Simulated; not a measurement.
# Cd2In4S8B, PBE: a self-consistent calculation at fixed positions

Program: an electronic-structure code (development build), plane waves with its own PAW datasets. The cell is a crystal's, with a point defect. It was generated, and needn't be a real material.

## Input

Lengths are in Å, energies in eV and positions fractional. Keys for the starting density, mixing and convergence are left out.

```yaml
crystal:
  lattice:
    - [-0.007206, 5.43093, 5.472128]
    - [5.488881, -0.01863, 5.483553]
    - [5.436331, 5.389804, 0.03392]
  atoms:
    - { symbol: Cd, position: [0.000433, 0.986009, 0.01079] }
    - { symbol: Cd, position: [0.241769, 0.256587, 0.260307] }
    - { symbol: In, position: [0.633732, 0.609241, 0.638474] }
    - { symbol: In, position: [0.112984, 0.640793, 0.60217] }
    - { symbol: In, position: [0.630718, 0.624349, 0.127409] }
    - { symbol: In, position: [0.612561, 0.138891, 0.597407] }
    - { symbol: S, position: [0.368379, 0.397824, 0.401359] }
    - { symbol: S, position: [0.398437, 0.867648, 0.874411] }
    - { symbol: S, position: [0.395032, 0.380767, 0.830131] }
    - { symbol: S, position: [0.85226, 0.424653, 0.860326] }
    - { symbol: S, position: [0.841658, 0.372972, 0.392589] }
    - { symbol: S, position: [0.864625, 0.862189, 0.859303] }
    - { symbol: S, position: [0.392121, 0.846505, 0.377059] }
    - { symbol: S, position: [0.871817, 0.85607, 0.413041] }
    - { symbol: B, position: [0.252762, 0.704193, 0.240069] }
kpoints:
  mp_grid: { grid: [3, 3, 3], shift: [0.5, 0.0, 0.5] }
magnetization:
  spin_polarized: false
scf:
  occupations: { method: fermi_dirac }
  lower_state_search: "off"
hamiltonian:
  pseudopotentials: { kind: paw }
  xc: pbe
total_charge: 2
basis:
  ecutwfc: 420
```

## Result

- Free energy: -46290.9341 eV per cell, -3086.0623 eV per atom (its zero depends on the PAW datasets)
- Energy extrapolated to zero smearing: -46290.9020 eV per cell
- Valence electrons: 141
- k-points at the start of the run: 14
- Spin: not polarised

Electrons near each atom are the smooth valence density's integral over a sphere (radii in Å: Cd 1.40, In 1.40, S 1.32, B 1.15). The spheres may overlap, only waves up to 11 Å⁻¹ are summed, and the values aren't ionic charges.

| Atom | Electrons |
|---|---|
| Cd 1 | 18.65 |
| Cd 2 | 18.60 |
| In 3 | 11.42 |
| In 4 | 11.62 |
| In 5 | 11.48 |
| In 6 | 11.45 |
| S 7 | 5.51 |
| S 8 | 5.26 |
| S 9 | 5.24 |
| S 10 | 5.34 |
| S 11 | 5.32 |
| S 12 | 5.25 |
| S 13 | 5.22 |
| S 14 | 5.38 |
| B 15 | 2.50 |

Long-wave Fourier components of the smooth valence density, as its integral over the cell times exp(-iG·r), in electrons:

| h k l | d, Å | Re | Im |
|---|---|---|---|
| 0 1 0 | 6.323 | -3.08 | 4.17 |
| 1 0 0 | 6.306 | 1.20 | -1.13 |
| 1 1 1 | 6.295 | 2.23 | -5.30 |
| 0 0 1 | 6.243 | -3.81 | -4.23 |
| 0 1 1 | 5.466 | 3.20 | 2.84 |
| 1 1 0 | 5.461 | 2.63 | 1.91 |
| 1 0 1 | 5.419 | -4.12 | -0.96 |
| 1 2 1 | 3.879 | 32.9 | 1.21 |
| 1 -1 0 | 3.870 | 29.8 | -4.97 |
| 2 1 1 | 3.855 | 29.6 | -0.70 |
| 1 0 -1 | 3.847 | 32.7 | 3.25 |
| 0 1 -1 | 3.839 | 29.5 | 5.24 |
| 1 1 2 | 3.827 | 29.3 | 3.67 |
| 0 2 1 | 3.309 | 26.1 | 28.1 |

This state isn't known to be the ground state.
